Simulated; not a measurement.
# SrGe2Au2, a composed functional: a self-consistent calculation at fixed positions

Program: an electronic-structure code (development build), plane waves with its own PAW datasets. The cell is strained, with displaced atoms. It was generated, and needn't be a real material.

## Input

Lengths are in Å, energies in eV and positions fractional. Keys for the starting density, mixing and convergence are left out.

```yaml
crystal:
  lattice:
    - [-0.009591, 4.591295, -0.013466]
    - [4.612785, -0.009591, -0.022609]
    - [2.32754, 2.306303, -5.329236]
  atoms:
    - { symbol: Sr, position: [0.02053, 0.943771, 0.984942] }
    - { symbol: Ge, position: [0.372954, 0.366793, 0.276193] }
    - { symbol: Ge, position: [0.629269, 0.58423, 0.721131] }
    - { symbol: Au, position: [0.696758, 0.187979, 0.528582] }
    - { symbol: Au, position: [0.250271, 0.707829, 0.534908] }
kpoints:
  mp_grid: { grid: [3, 3, 2], shift: [0, 0, 0] }
magnetization:
  spin_polarized: false
scf:
  occupations: { method: gaussian, width: 0.0889 }
hamiltonian:
  pseudopotentials: { kind: paw }
  xc:
    exchange: pbe
    correlation: pbe
    exx: { coeff: 0.195, omega: 0.168 }
basis:
  ecutwfc: 420
```

## Result

The hybrid ran on the mesh above. Its free energy and density were then corrected to a 4×4×4 mesh, by adding the change that a PBE run showed between the two meshes.

- Free energy: -38442.4426 eV per cell, -7688.4885 eV per atom (its zero depends on the PAW datasets)
- Valence electrons: 76
- k-points at the start of the run: 10
- Spin: not polarised

Electrons near each atom are the smooth valence density's integral over a sphere (radii in Å: Sr 1.40, Ge 1.40, Au 1.40). The spheres may overlap, only waves up to 11 Å⁻¹ are summed, and the values aren't ionic charges.

| Atom | Electrons |
|---|---|
| Sr 1 | 8.00 |
| Ge 2 | 12.88 |
| Ge 3 | 13.12 |
| Au 4 | 18.03 |
| Au 5 | 18.03 |

Long-wave Fourier components of the smooth valence density, as its integral over the cell times exp(-iG·r), in electrons:

| h k l | d, Å | Re | Im |
|---|---|---|---|
| 0 0 1 | 5.311 | -28.4 | 7.06 |
| 0 1 1 | 4.246 | -7.62 | 0.69 |
| 1 0 1 | 4.223 | -1.56 | -0.42 |
| 0 1 0 | 4.216 | -9.69 | 0.08 |
| 1 0 0 | 4.205 | -14.2 | -1.55 |
| 1 -1 0 | 3.261 | -0.46 | -1.55 |
| 1 1 1 | 3.247 | 0.76 | -2.46 |
| 0 1 2 | 2.822 | 23.1 | 5.01 |
| 1 0 2 | 2.812 | 16.4 | 1.49 |
| 1 0 -1 | 2.796 | 22.4 | 0.00 |
| 0 1 -1 | 2.795 | 17.0 | 2.62 |
| 1 1 2 | 2.784 | 17.2 | 2.44 |
| 1 -1 -1 | 2.782 | 19.9 | -0.53 |
| 1 -1 1 | 2.776 | 23.2 | -9.05 |

This state isn't known to be the ground state.
